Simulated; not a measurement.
# P6Ti8, r2SCAN: a self-consistent calculation at fixed positions

Program: an electronic-structure code (development build), plane waves with its own PAW datasets. The cell matches entry 1539452 of the Crystallography Open Database, at 0.971 times its volume per atom.

## Input

Lengths are in Å, energies in eV and positions fractional. Keys for the starting density, mixing and convergence are left out.

```yaml
crystal:
  lattice:
    - [-3.679009, 3.679009, 3.679009]
    - [3.679009, -3.679009, 3.679009]
    - [3.679009, 3.679009, -3.679009]
  atoms:
    - { symbol: P, position: [0.25, 0.625, 0.375] }
    - { symbol: P, position: [0.375, 0.25, 0.625] }
    - { symbol: P, position: [0.75, 0.875, 0.125] }
    - { symbol: P, position: [0.125, 0.75, 0.875] }
    - { symbol: P, position: [0.625, 0.375, 0.25] }
    - { symbol: P, position: [0.875, 0.125, 0.75] }
    - { symbol: Ti, position: [0.148, 0.148, 0.148] }
    - { symbol: Ti, position: [0.852, 0.5, 0.0] }
    - { symbol: Ti, position: [0.5, 0.0, 0.352] }
    - { symbol: Ti, position: [0.0, 0.852, 0.5] }
    - { symbol: Ti, position: [0.352, 0.5, 0.0] }
    - { symbol: Ti, position: [0.648, 0.648, 0.648] }
    - { symbol: Ti, position: [0.0, 0.352, 0.5] }
    - { symbol: Ti, position: [0.5, 0.0, 0.852] }
kpoints:
  mp_grid: { grid: [4, 4, 4], shift: [0.5, 0.5, 0.5] }
magnetization:
  spin_polarized: false
scf:
  occupations: { method: fermi_dirac }
  lower_state_search: "off"
hamiltonian:
  pseudopotentials: { kind: paw }
  xc: r2scan
basis:
  ecutwfc: 500
```

## Result

- Free energy: -24607.5492 eV per cell, -1757.6821 eV per atom (its zero depends on the PAW datasets)
- Energy extrapolated to zero smearing: -24607.4073 eV per cell
- Valence electrons: 126
- k-points at the start of the run: 6
- Spin: not polarised

Electrons near each atom are the smooth valence density's integral over a sphere (radii in Å: P 1.39, Ti 1.40). The spheres may overlap, only waves up to 11 Å⁻¹ are summed, and the values aren't ionic charges.

| Atom | Electrons |
|---|---|
| P 1 | 5.01 |
| P 2 | 5.01 |
| P 3 | 5.01 |
| P 4 | 5.01 |
| P 5 | 5.01 |
| P 6 | 5.01 |
| Ti 7 | 11.20 |
| Ti 8 | 11.20 |
| Ti 9 | 11.20 |
| Ti 10 | 11.20 |
| Ti 11 | 11.20 |
| Ti 12 | 11.20 |
| Ti 13 | 11.20 |
| Ti 14 | 11.20 |

Long-wave Fourier components of the smooth valence density, as its integral over the cell times exp(-iG·r), in electrons:

| h k l | d, Å | Re | Im |
|---|---|---|---|
| 0 2 -1 | 3.004 | 15.1 | -8.93 |
| 1 1 0 | 3.004 | -15.1 | -8.93 |
| 1 1 -2 | 3.004 | 15.1 | 8.93 |
| 2 0 -1 | 3.004 | -15.1 | 8.93 |
| 0 1 1 | 3.004 | -15.1 | -8.93 |
| 0 1 -2 | 3.004 | -15.1 | -8.93 |
| 1 0 1 | 3.004 | -15.1 | -8.93 |
| 1 0 -2 | 3.004 | 15.1 | 8.93 |
| 1 -2 0 | 3.004 | -15.1 | -8.93 |
| 1 -2 1 | 3.004 | 15.1 | 8.93 |
| 2 -1 0 | 3.004 | 15.1 | -8.93 |
| 2 -1 -1 | 3.004 | 15.1 | -8.93 |
| 0 0 2 | 2.602 | 15.8 | 0.00 |
| 0 2 0 | 2.602 | 15.8 | 0.00 |

This state isn't known to be the ground state.
